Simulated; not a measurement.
# Pt4Al4Ca4, PBE: a self-consistent calculation at fixed positions

Program: an electronic-structure code (development build), plane waves with its own PAW datasets. The cell is strained, with displaced atoms. It was generated, and needn't be a real material.

## Input

Lengths are in Å, energies in eV and positions fractional. Keys for the starting density, mixing and convergence are left out.

```yaml
crystal:
  lattice:
    - [7.056411, -0.055268, -0.006758]
    - [-0.033087, 4.096312, 0.04212]
    - [-0.007321, 0.076209, 7.592108]
  atoms:
    - { symbol: Pt, position: [0.806851, 0.239774, 0.3612] }
    - { symbol: Pt, position: [0.708904, 0.744793, 0.897606] }
    - { symbol: Pt, position: [0.334826, 0.230812, 0.124005] }
    - { symbol: Pt, position: [0.26472, 0.742656, 0.637798] }
    - { symbol: Al, position: [0.160915, 0.228211, 0.392109] }
    - { symbol: Al, position: [0.353898, 0.753359, 0.930072] }
    - { symbol: Al, position: [0.615885, 0.242252, 0.059733] }
    - { symbol: Al, position: [0.835878, 0.736248, 0.569234] }
    - { symbol: Ca, position: [0.494295, 0.74536, 0.315291] }
    - { symbol: Ca, position: [0.022198, 0.307252, 0.844178] }
    - { symbol: Ca, position: [0.96135, 0.738031, 0.156072] }
    - { symbol: Ca, position: [0.522231, 0.251123, 0.665841] }
kpoints:
  mp_grid: { grid: [3, 5, 3], shift: [0.0, 0.0, 0.5] }
magnetization:
  spin_polarized: false
scf:
  occupations: { method: fermi_dirac }
  lower_state_search: "off"
hamiltonian:
  pseudopotentials: { kind: paw }
  xc: pbe
basis:
  ecutwfc: 420
```

## Result

- Free energy: -59517.0436 eV per cell, -4959.7536 eV per atom (its zero depends on the PAW datasets)
- Energy extrapolated to zero smearing: -59516.9389 eV per cell
- Valence electrons: 124
- k-points at the start of the run: 23
- Spin: not polarised

Electrons near each atom are the smooth valence density's integral over a sphere (radii in Å: Pt 1.40, Al 1.40, Ca 1.40). The spheres may overlap, only waves up to 11 Å⁻¹ are summed, and the values aren't ionic charges.

| Atom | Electrons |
|---|---|
| Pt 1 | 17.18 |
| Pt 2 | 17.27 |
| Pt 3 | 17.52 |
| Pt 4 | 17.14 |
| Al 5 | 2.29 |
| Al 6 | 2.68 |
| Al 7 | 3.27 |
| Al 8 | 2.14 |
| Ca 9 | 8.77 |
| Ca 10 | 8.59 |
| Ca 11 | 8.76 |
| Ca 12 | 8.72 |

Long-wave Fourier components of the smooth valence density, as its integral over the cell times exp(-iG·r), in electrons:

| h k l | d, Å | Re | Im |
|---|---|---|---|
| 0 0 1 | 7.591 | 5.88 | -2.62 |
| 1 0 0 | 7.056 | -9.31 | 2.30 |
| 1 0 -1 | 5.172 | -4.27 | 4.32 |
| 1 0 1 | 5.164 | 6.09 | 1.10 |
| 0 1 0 | 4.095 | -1.67 | 0.58 |
| 0 0 2 | 3.796 | -11.3 | -1.19 |
| 0 1 1 | 3.635 | -16.4 | -2.02 |
| 0 1 -1 | 3.574 | 14.5 | 5.73 |
| 1 -1 0 | 3.567 | -2.75 | 1.71 |
| 2 0 0 | 3.528 | -15.2 | 15.2 |
| 1 1 0 | 3.518 | -2.84 | -2.36 |
| 1 0 -2 | 3.345 | 39.9 | -6.57 |
| 1 0 2 | 3.340 | -38.4 | 12.4 |
| 1 -1 -1 | 3.251 | 31.6 | -3.39 |

This state isn't known to be the ground state.
